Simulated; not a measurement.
# Ge2TbRu2, PBE: a self-consistent calculation at fixed positions

Program: an electronic-structure code (development build), plane waves with its own PAW datasets. The cell is a known structure type with other elements put in, then strained and with its atoms displaced. It was generated, and needn't be a real material.

## Input

Lengths are in Å, energies in eV and positions fractional. Keys for the starting density, mixing and convergence are left out.

```yaml
crystal:
  lattice:
    - [0.001187, 4.208022, 0.002973]
    - [4.190449, 0.001187, 0.001468]
    - [2.094107, 2.101138, -4.879894]
  atoms:
    - { symbol: Ge, position: [0.392978, 0.445166, 0.299502] }
    - { symbol: Ge, position: [0.626193, 0.633327, 0.744965] }
    - { symbol: Tb, position: [0.029309, 0.028186, 0.992456] }
    - { symbol: Ru, position: [0.778138, 0.241809, 0.479002] }
    - { symbol: Ru, position: [0.279847, 0.792062, 0.519171] }
kpoints:
  mp_grid: { grid: [5, 5, 4], shift: [0.0, 0.0, 0.5] }
magnetization:
  spin_polarized: false
scf:
  occupations: { method: fermi_dirac }
  lower_state_search: "off"
hamiltonian:
  pseudopotentials: { kind: paw }
  xc: pbe
basis:
  ecutwfc: 420
```

## Result

- Free energy: -30287.6397 eV per cell, -6057.5279 eV per atom (its zero depends on the PAW datasets)
- Energy extrapolated to zero smearing: -30287.2011 eV per cell
- Valence electrons: 79
- k-points at the start of the run: 50
- Spin: not polarised

Electrons near each atom are the smooth valence density's integral over a sphere (radii in Å: Ge 1.40, Tb 1.40, Ru 1.40). The spheres may overlap, only waves up to 11 Å⁻¹ are summed, and the values aren't ionic charges.

| Atom | Electrons |
|---|---|
| Ge 1 | 13.83 |
| Ge 2 | 13.56 |
| Tb 3 | 16.88 |
| Ru 4 | 15.55 |
| Ru 5 | 15.65 |

Long-wave Fourier components of the smooth valence density, as its integral over the cell times exp(-iG·r), in electrons:

| h k l | d, Å | Re | Im |
|---|---|---|---|
| 0 0 1 | 4.882 | -14.8 | 1.14 |
| 1 0 0 | 3.866 | -2.90 | -1.51 |
| 1 0 1 | 3.862 | 5.25 | -0.10 |
| 0 1 0 | 3.852 | -0.51 | 1.64 |
| 0 1 1 | 3.850 | -1.22 | 2.24 |
| 1 1 1 | 2.970 | 9.13 | -6.04 |
| 1 -1 0 | 2.968 | 11.3 | 4.93 |
| 1 0 -1 | 2.576 | 21.8 | -0.88 |
| 1 0 2 | 2.573 | 21.4 | -5.62 |
| 0 1 -1 | 2.571 | 21.5 | -3.52 |
| 0 1 2 | 2.570 | 31.4 | -10.0 |
| 1 1 0 | 2.539 | 28.9 | -9.38 |
| 1 -1 -1 | 2.537 | 20.6 | -3.57 |
| 1 -1 1 | 2.536 | 25.7 | -0.80 |

This state isn't known to be the ground state.
